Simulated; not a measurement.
# O6PtI2H6, r2SCAN: a self-consistent calculation at fixed positions

Program: an electronic-structure code (development build), plane waves with its own PAW datasets. The cell is a known structure type with other elements put in, then strained and with its atoms displaced. It was generated, and needn't be a real material.

## Input

Lengths are in Å, energies in eV and positions fractional. Keys for the starting density, mixing and convergence are left out.

```yaml
crystal:
  lattice:
    - [3.282203, 5.536785, -0.133958]
    - [-3.245175, 5.515406, -0.070715]
    - [-0.051573, -0.096363, 5.166256]
  atoms:
    - { symbol: O, position: [0.293041, 0.733553, 0.258137] }
    - { symbol: O, position: [0.978309, 0.303079, 0.247181] }
    - { symbol: O, position: [0.727009, 0.965137, 0.250744] }
    - { symbol: O, position: [0.704463, 0.267326, 0.738018] }
    - { symbol: O, position: [0.023181, 0.702874, 0.746803] }
    - { symbol: O, position: [0.2691, 0.02961, 0.75055] }
    - { symbol: Pt, position: [0.003314, 0.000677, 0.002792] }
    - { symbol: I, position: [0.335122, 0.329522, 0.995557] }
    - { symbol: I, position: [0.67635, 0.65205, 0.98931] }
    - { symbol: H, position: [0.347044, 0.806953, 0.422] }
    - { symbol: H, position: [0.856274, 0.343516, 0.402783] }
    - { symbol: H, position: [0.797536, 0.850238, 0.403579] }
    - { symbol: H, position: [0.641808, 0.201963, 0.601464] }
    - { symbol: H, position: [0.147681, 0.657723, 0.597763] }
    - { symbol: H, position: [0.197424, 0.156186, 0.589663] }
kpoints:
  mp_grid: { grid: [3, 3, 4], shift: [0.5, 0.5, 0.5] }
magnetization:
  spin_polarized: false
scf:
  occupations: { method: fermi_dirac, width: 0.0937 }
  lower_state_search: "off"
hamiltonian:
  pseudopotentials: { kind: paw }
  xc: r2scan
basis:
  ecutwfc: 500
```

## Result

- Free energy: -31086.0823 eV per cell, -2072.4055 eV per atom (its zero depends on the PAW datasets)
- Energy extrapolated to zero smearing: -31085.9671 eV per cell
- Valence electrons: 94
- k-points at the start of the run: 18
- Spin: not polarised

Electrons near each atom are the smooth valence density's integral over a sphere (radii in Å: O 0.95, Pt 1.40, I 1.40, H 0.66). The spheres may overlap, only waves up to 11 Å⁻¹ are summed, and the values aren't ionic charges.

| Atom | Electrons |
|---|---|
| O 1 | 5.63 |
| O 2 | 5.63 |
| O 3 | 5.65 |
| O 4 | 5.72 |
| O 5 | 5.64 |
| O 6 | 5.61 |
| Pt 7 | 16.51 |
| I 8 | 14.82 |
| I 9 | 14.81 |
| H 10 | 0.80 |
| H 11 | 0.79 |
| H 12 | 0.92 |
| H 13 | 1.01 |
| H 14 | 0.83 |
| H 15 | 0.78 |

Long-wave Fourier components of the smooth valence density, as its integral over the cell times exp(-iG·r), in electrons:

| h k l | d, Å | Re | Im |
|---|---|---|---|
| 1 0 0 | 5.634 | 8.59 | 0.06 |
| 0 1 0 | 5.604 | 6.95 | -0.69 |
| 1 1 0 | 5.523 | 7.07 | -0.64 |
| 0 0 1 | 5.163 | 37.9 | 1.10 |
| 1 0 -1 | 3.876 | -0.68 | 0.82 |
| 1 1 -1 | 3.843 | 2.54 | -0.55 |
| 0 1 -1 | 3.801 | -2.81 | -0.17 |
| 0 1 1 | 3.793 | 2.54 | -1.59 |
| 1 0 1 | 3.740 | 3.08 | -0.68 |
| 1 1 1 | 3.704 | -2.26 | -0.95 |
| 1 -1 0 | 3.263 | 19.6 | -2.36 |
| 2 1 0 | 3.215 | 18.9 | -1.25 |
| 1 2 0 | 3.199 | 19.2 | 1.50 |
| 2 0 0 | 2.817 | -8.64 | -0.13 |

This state isn't known to be the ground state.
